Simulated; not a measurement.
# Ca2Al4, PBEsol: a self-consistent calculation at fixed positions

Program: an electronic-structure code (development build), plane waves with its own PAW datasets. The cell matches entry 1010450 of the Crystallography Open Database, at 1.033 times its volume per atom.

## Input

Lengths are in Å, energies in eV and positions fractional. Keys for the starting density, mixing and convergence are left out.

```yaml
crystal:
  lattice:
    - [0.0, 4.053827, 4.053827]
    - [4.053827, 0.0, 4.053827]
    - [4.053827, 4.053827, 0.0]
  atoms:
    - { symbol: Ca, position: [0.125, 0.125, 0.125] }
    - { symbol: Ca, position: [0.875, 0.875, 0.875] }
    - { symbol: Al, position: [0.5, 0.5, 0.5] }
    - { symbol: Al, position: [0.0, 0.5, 0.5] }
    - { symbol: Al, position: [0.5, 0.5, 0.0] }
    - { symbol: Al, position: [0.5, 0.0, 0.5] }
kpoints:
  mp_grid: { grid: [4, 4, 4], shift: [0.0, 0.0, 0.0] }
magnetization:
  spin_polarized: false
scf:
  occupations: { method: fermi_dirac }
  lower_state_search: "off"
hamiltonian:
  pseudopotentials: { kind: paw }
  xc: pbesol
basis:
  ecutwfc: 420
```

## Result

- Free energy: -5687.6600 eV per cell, -947.9433 eV per atom (its zero depends on the PAW datasets)
- Energy extrapolated to zero smearing: -5687.5896 eV per cell
- Valence electrons: 32
- k-points at the start of the run: 8
- Spin: not polarised

Electrons near each atom are the smooth valence density's integral over a sphere (radii in Å: Ca 1.40, Al 1.40). The spheres may overlap, only waves up to 11 Å⁻¹ are summed, and the values aren't ionic charges.

| Atom | Electrons |
|---|---|
| Ca 1 | 8.48 |
| Ca 2 | 8.48 |
| Al 3 | 1.99 |
| Al 4 | 1.99 |
| Al 5 | 1.99 |
| Al 6 | 1.99 |

Long-wave Fourier components of the smooth valence density, as its integral over the cell times exp(-iG·r), in electrons:

| h k l | d, Å | Re | Im |
|---|---|---|---|
| 0 0 1 | 4.681 | 7.48 | 0.00 |
| 0 1 0 | 4.681 | 7.48 | 0.00 |
| 1 0 0 | 4.681 | 7.48 | 0.00 |
| 1 1 1 | 4.681 | -7.48 | 0.00 |
| 0 1 -1 | 2.866 | 10.7 | 0.00 |
| 1 0 -1 | 2.866 | 10.7 | 0.00 |
| 1 1 2 | 2.866 | -10.7 | 0.00 |
| 1 2 1 | 2.866 | -10.7 | 0.00 |
| 1 -1 0 | 2.866 | 10.7 | 0.00 |
| 2 1 1 | 2.866 | -10.7 | 0.00 |
| 0 1 2 | 2.445 | -6.70 | 0.00 |
| 0 2 1 | 2.445 | -6.70 | 0.00 |
| 1 0 2 | 2.445 | -6.70 | 0.00 |
| 1 1 -1 | 2.445 | 6.70 | 0.00 |

This state isn't known to be the ground state.
